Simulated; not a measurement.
# Ga4Ni4Ce2, PBE: a self-consistent calculation at fixed positions

Program: an electronic-structure code (development build), plane waves with its own PAW datasets. The cell is a known structure type with other elements put in, at an estimated volume. It was generated, and needn't be a real material.

## Input

Lengths are in Å, energies in eV and positions fractional. Keys for the starting density, mixing and convergence are left out.

```yaml
crystal:
  lattice:
    - [4.09706758, 4.09706758, 0.0]
    - [6.14560087, 2.04853329, -4.86368118]
    - [2.04853329, 6.14560087, -4.86368118]
  atoms:
    - { symbol: Ga, position: [0.242, 0.129, 0.129] }
    - { symbol: Ga, position: [0.742, 0.629, 0.629] }
    - { symbol: Ga, position: [0.258, 0.371, 0.371] }
    - { symbol: Ga, position: [0.758, 0.871, 0.871] }
    - { symbol: Ni, position: [0.25, 0.0, 0.5] }
    - { symbol: Ni, position: [0.75, 0.5, 0.0] }
    - { symbol: Ni, position: [0.25, 0.5, 0.0] }
    - { symbol: Ni, position: [0.75, 0.0, 0.5] }
    - { symbol: Ce, position: [0.0, 0.0, 0.0] }
    - { symbol: Ce, position: [0.5, 0.5, 0.5] }
kpoints:
  mp_grid: { grid: [5, 4, 4], shift: [0.0, 0.5, 0.5] }
magnetization:
  spin_polarized: true
scf:
  occupations: { method: gaussian, width: 0.0323 }
hamiltonian:
  pseudopotentials: { kind: paw }
  xc: pbe
basis:
  ecutwfc: 420
```

## Result

- Free energy: -51646.9793 eV per cell, -5164.6979 eV per atom (its zero depends on the PAW datasets)
- Energy extrapolated to zero smearing: -51646.9755 eV per cell
- Valence electrons: 148
- k-points at the start of the run: 26
- Spin: collinear
- Total spin moment of the cell: about 1.3 μB

Electrons near each atom are the smooth valence density's integral over a sphere (radii in Å: Ga 1.40, Ni 1.38, Ce 1.40). The spheres may overlap, only waves up to 11 Å⁻¹ are summed, and the values aren't ionic charges. The spin moments are the program's own, from other spheres that don't overlap.

| Atom | Electrons | Spin moment, μB |
|---|---|---|
| Ga 1 | 12.45 | 0.00 |
| Ga 2 | 12.45 | 0.00 |
| Ga 3 | 12.45 | 0.00 |
| Ga 4 | 12.45 | 0.00 |
| Ni 5 | 17.75 | 0.01 |
| Ni 6 | 17.75 | 0.01 |
| Ni 7 | 17.75 | 0.01 |
| Ni 8 | 17.75 | 0.01 |
| Ce 9 | 9.46 | 0.51 |
| Ce 10 | 9.46 | 0.51 |

Long-wave Fourier components of the smooth valence density, as its integral over the cell times exp(-iG·r), in electrons:

| h k l | d, Å | Re | Im |
|---|---|---|---|
| 0 1 1 | 4.864 | -50.3 | 0.00 |
| 1 0 1 | 3.776 | -15.4 | 0.00 |
| 1 1 0 | 3.776 | -15.4 | 0.00 |
| 1 2 1 | 3.776 | -15.4 | 0.00 |
| 1 1 2 | 3.776 | -15.4 | 0.00 |
| 2 2 2 | 2.897 | -9.53 | 0.00 |
| 0 1 -1 | 2.897 | -9.51 | 0.00 |
| 1 0 -1 | 2.543 | 31.4 | 0.00 |
| 1 -1 0 | 2.543 | 31.4 | 0.00 |
| 1 2 3 | 2.543 | 31.4 | 0.00 |
| 1 3 2 | 2.543 | 31.4 | 0.00 |
| 2 1 1 | 2.489 | 53.5 | 0.00 |
| 0 0 2 | 2.489 | 53.6 | 0.00 |
| 0 2 0 | 2.489 | 53.6 | 0.00 |

This state isn't known to be the ground state. An open f shell has many self-consistent states, and a run often ends in a higher one.
